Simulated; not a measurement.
# As4Si4Li4, r2SCAN with spin-orbit coupling: a self-consistent calculation at fixed positions

Program: an electronic-structure code (development build), plane waves with its own PAW datasets. The cell is a known structure type with other elements put in, then strained and with its atoms displaced. It was generated, and needn't be a real material.

## Input

Lengths are in Å, energies in eV and positions fractional. Keys for the starting density, mixing and convergence are left out.

```yaml
crystal:
  lattice:
    - [6.964527, 0.00958, -0.001123]
    - [0.005658, 4.135996, -0.002799]
    - [-0.00118, -0.004983, 7.361108]
  atoms:
    - { symbol: As, position: [0.259463, 0.246462, 0.439684] }
    - { symbol: As, position: [0.282675, 0.757279, 0.893949] }
    - { symbol: As, position: [0.825514, 0.365479, 0.135404] }
    - { symbol: As, position: [0.69162, 0.800853, 0.575735] }
    - { symbol: Si, position: [0.006748, 0.315397, 0.70356] }
    - { symbol: Si, position: [0.510319, 0.806243, 0.198323] }
    - { symbol: Si, position: [0.472628, 0.313022, 0.8205] }
    - { symbol: Si, position: [0.964055, 0.845096, 0.300928] }
    - { symbol: Li, position: [0.16899, 0.276877, 0.069162] }
    - { symbol: Li, position: [0.332225, 0.690048, 0.563101] }
    - { symbol: Li, position: [0.679636, 0.243039, 0.422089] }
    - { symbol: Li, position: [0.783672, 0.722047, 0.922196] }
kpoints:
  mp_grid: { grid: [3, 4, 3], shift: [0.5, 0.5, 0.5] }
magnetization:
  noncollinear: true
  spin_orbit: true
scf:
  occupations: { method: fermi_dirac, width: 0.0887 }
hamiltonian:
  pseudopotentials: { kind: paw_fr }
  xc: r2scan
basis:
  ecutwfc: 500
```

## Result

- Free energy: -22819.1490 eV per cell, -1901.5957 eV per atom (its zero depends on the PAW datasets)
- Energy extrapolated to zero smearing: -22819.1016 eV per cell
- Valence electrons: 88
- k-points at the start of the run: 18
- Spin: spinor wavefunctions, with every site's spin moment under 0.01 μB

Electrons near each atom are the smooth valence density's integral over a sphere (radii in Å: As 1.40, Si 1.40, Li 1.40). The spheres may overlap, only waves up to 11 Å⁻¹ are summed, and the values aren't ionic charges.

| Atom | Electrons |
|---|---|
| As 1 | 14.04 |
| As 2 | 14.20 |
| As 3 | 14.17 |
| As 4 | 14.02 |
| Si 5 | 2.80 |
| Si 6 | 2.82 |
| Si 7 | 3.07 |
| Si 8 | 2.98 |
| Li 9 | 2.88 |
| Li 10 | 3.37 |
| Li 11 | 3.28 |
| Li 12 | 2.95 |

Long-wave Fourier components of the smooth valence density, as its integral over the cell times exp(-iG·r), in electrons:

| h k l | d, Å | Re | Im |
|---|---|---|---|
| 0 0 1 | 7.361 | -4.83 | -0.83 |
| 1 0 0 | 6.965 | -2.92 | -1.50 |
| 1 0 -1 | 5.060 | -0.31 | 6.70 |
| 1 0 1 | 5.058 | 13.9 | -9.05 |
| 0 1 0 | 4.136 | -4.67 | 2.03 |
| 0 0 2 | 3.681 | 16.2 | -0.90 |
| 0 1 -1 | 3.608 | 12.3 | -0.56 |
| 0 1 1 | 3.604 | -28.6 | 8.65 |
| 1 1 0 | 3.561 | -7.81 | -13.0 |
| 1 -1 0 | 3.552 | -0.98 | 6.98 |
| 2 0 0 | 3.482 | -35.4 | 7.34 |
| 1 0 -2 | 3.255 | -33.7 | -1.23 |
| 1 0 2 | 3.254 | 24.9 | -10.8 |
| 1 1 -1 | 3.207 | 28.2 | -11.6 |

This state isn't known to be the ground state.
